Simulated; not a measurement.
# Ge2O8Cd2Nd4, LDA: a self-consistent calculation at fixed positions

Program: an electronic-structure code (development build), plane waves with its own PAW datasets. The cell is a known structure type with other elements put in, at an estimated volume. It was generated, and needn't be a real material.

## Input

Lengths are in Å, energies in eV and positions fractional. Keys for the starting density, mixing and convergence are left out.

```yaml
crystal:
  lattice:
    - [7.289235, 0.0, 0.0]
    - [0.0, 6.004837, 0.0]
    - [0.0, 0.0, 5.631593]
  atoms:
    - { symbol: Ge, position: [0.5, 0.187, 0.001] }
    - { symbol: Ge, position: [0.0, 0.813, 0.501] }
    - { symbol: O, position: [0.5, 0.194, 0.38] }
    - { symbol: O, position: [0.0, 0.806, 0.88] }
    - { symbol: O, position: [0.286, 0.34, 0.893] }
    - { symbol: O, position: [0.214, 0.66, 0.393] }
    - { symbol: O, position: [0.714, 0.34, 0.893] }
    - { symbol: O, position: [0.786, 0.66, 0.393] }
    - { symbol: Cd, position: [0.0, 0.179, 0.0] }
    - { symbol: Cd, position: [0.5, 0.821, 0.5] }
    - { symbol: Nd, position: [0.259, 0.333, 0.51] }
    - { symbol: Nd, position: [0.241, 0.667, 0.01] }
    - { symbol: Nd, position: [0.741, 0.333, 0.51] }
    - { symbol: Nd, position: [0.759, 0.667, 0.01] }
    - { symbol: O, position: [0.0, 0.16, 0.441] }
    - { symbol: O, position: [0.5, 0.84, 0.941] }
kpoints:
  mp_grid: { grid: [3, 3, 3], shift: [0.0, 0.0, 0.0] }
magnetization:
  spin_polarized: false
scf:
  occupations: { method: gaussian, width: 0.0237 }
  lower_state_search: "off"
hamiltonian:
  pseudopotentials: { kind: paw }
  xc: lda
basis:
  ecutwfc: 420
```

## Result

- Free energy: -57686.3112 eV per cell, -3605.3944 eV per atom (its zero depends on the PAW datasets)
- Energy extrapolated to zero smearing: -57686.3011 eV per cell
- Valence electrons: 172
- k-points at the start of the run: 8
- Spin: not polarised

Electrons near each atom are the smooth valence density's integral over a sphere (radii in Å: Ge 1.40, O 0.95, Cd 1.40, Nd 1.40). The spheres may overlap, only waves up to 11 Å⁻¹ are summed, and the values aren't ionic charges.

| Atom | Electrons |
|---|---|
| Ge 1 | 13.38 |
| Ge 2 | 13.38 |
| O 3 | 5.75 |
| O 4 | 5.75 |
| O 5 | 5.77 |
| O 6 | 5.77 |
| O 7 | 5.77 |
| O 8 | 5.77 |
| Cd 9 | 18.74 |
| Cd 10 | 18.74 |
| Nd 11 | 12.06 |
| Nd 12 | 12.06 |
| Nd 13 | 12.06 |
| Nd 14 | 12.06 |
| O 15 | 5.67 |
| O 16 | 5.67 |

Long-wave Fourier components of the smooth valence density, as its integral over the cell times exp(-iG·r), in electrons:

| h k l | d, Å | Re | Im |
|---|---|---|---|
| 0 1 0 | 6.005 | 0.33 | 0.00 |
| 1 1 0 | 4.635 | 0.00 | -1.74 |
| 1 -1 0 | 4.635 | 0.00 | 1.74 |
| 1 0 1 | 4.457 | 6.25 | 0.43 |
| 1 0 -1 | 4.457 | 6.25 | -0.43 |
| 0 1 1 | 4.108 | 2.88 | -16.3 |
| 0 1 -1 | 4.108 | -2.88 | -16.3 |
| 2 0 0 | 3.645 | 21.1 | 0.00 |
| 1 1 1 | 3.579 | 3.15 | 1.96 |
| 1 1 -1 | 3.579 | 3.15 | -1.96 |
| 1 -1 1 | 3.579 | 3.15 | 1.96 |
| 1 -1 -1 | 3.579 | 3.15 | -1.96 |
| 2 1 0 | 3.116 | 50.1 | 0.00 |
| 2 -1 0 | 3.116 | 50.1 | 0.00 |

This state isn't known to be the ground state.
